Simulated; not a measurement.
# Ag6Se4Rb2, r2SCAN with spin-orbit coupling: a self-consistent calculation at fixed positions

Program: an electronic-structure code (development build), plane waves with its own PAW datasets. The cell is strained, with displaced atoms. It was generated, and needn't be a real material.

## Input

Lengths are in Å, energies in eV and positions fractional. Keys for the starting density, mixing and convergence are left out.

```yaml
crystal:
  lattice:
    - [-0.02138, 4.349203, 0.013254]
    - [8.420421, -2.214999, -0.027551]
    - [3.645954, -0.041758, -8.207974]
  atoms:
    - { symbol: Ag, position: [0.056449, 0.110586, 0.598478] }
    - { symbol: Ag, position: [0.947739, 0.895129, 0.393368] }
    - { symbol: Se, position: [0.503082, 0.026398, 0.781344] }
    - { symbol: Se, position: [0.475924, 0.966785, 0.21994] }
    - { symbol: Ag, position: [0.589332, 0.184222, 0.344695] }
    - { symbol: Ag, position: [0.418487, 0.822438, 0.642145] }
    - { symbol: Ag, position: [0.672571, 0.379802, 0.551439] }
    - { symbol: Ag, position: [0.321839, 0.626056, 0.437874] }
    - { symbol: Se, position: [0.191075, 0.394158, 0.302137] }
    - { symbol: Se, position: [0.794275, 0.6106, 0.696285] }
    - { symbol: Rb, position: [0.139331, 0.282815, 0.947158] }
    - { symbol: Rb, position: [0.849019, 0.726833, 0.047158] }
kpoints:
  mp_grid: { grid: [4, 3, 3], shift: [0.0, 0.5, 0.5] }
magnetization:
  noncollinear: true
  spin_orbit: true
scf:
  occupations: { method: fermi_dirac, width: 0.0328 }
hamiltonian:
  pseudopotentials: { kind: paw_fr }
  xc: r2scan
basis:
  ecutwfc: 500
```

## Result

- Free energy: -74030.9195 eV per cell, -6169.2433 eV per atom (its zero depends on the PAW datasets)
- Energy extrapolated to zero smearing: -74030.9195 eV per cell
- Valence electrons: 196
- k-points at the start of the run: 19
- Spin: spinor wavefunctions, with every site's spin moment under 0.01 μB

Electrons near each atom are the smooth valence density's integral over a sphere (radii in Å: Ag 1.40, Se 1.40, Rb 1.40). The spheres may overlap, only waves up to 11 Å⁻¹ are summed, and the values aren't ionic charges.

| Atom | Electrons |
|---|---|
| Ag 1 | 18.07 |
| Ag 2 | 18.09 |
| Se 3 | 15.10 |
| Se 4 | 15.13 |
| Ag 5 | 18.08 |
| Ag 6 | 18.10 |
| Ag 7 | 17.98 |
| Ag 8 | 18.01 |
| Se 9 | 15.02 |
| Se 10 | 15.02 |
| Rb 11 | 7.46 |
| Rb 12 | 7.47 |

Long-wave Fourier components of the smooth valence density, as its integral over the cell times exp(-iG·r), in electrons:

| h k l | d, Å | Re | Im |
|---|---|---|---|
| 0 0 1 | 8.199 | -72.3 | -2.51 |
| 0 1 0 | 7.677 | 20.7 | 0.73 |
| 0 1 1 | 7.279 | -7.92 | -0.01 |
| 0 1 -1 | 4.724 | 14.3 | -0.44 |
| 0 1 2 | 4.449 | -10.3 | -0.88 |
| 0 2 1 | 4.196 | 19.0 | 0.41 |
| 1 -1 0 | 4.191 | -14.6 | -0.20 |
| 1 0 0 | 4.177 | -21.7 | -1.04 |
| 0 0 2 | 4.099 | -12.8 | 1.54 |
| 1 -1 -1 | 3.923 | -13.2 | -2.21 |
| 1 0 1 | 3.892 | -8.91 | -0.82 |
| 0 2 0 | 3.838 | 6.64 | 1.98 |
| 0 2 2 | 3.639 | -26.0 | 1.28 |
| 1 0 -1 | 3.573 | 16.6 | 1.20 |

This state isn't known to be the ground state.
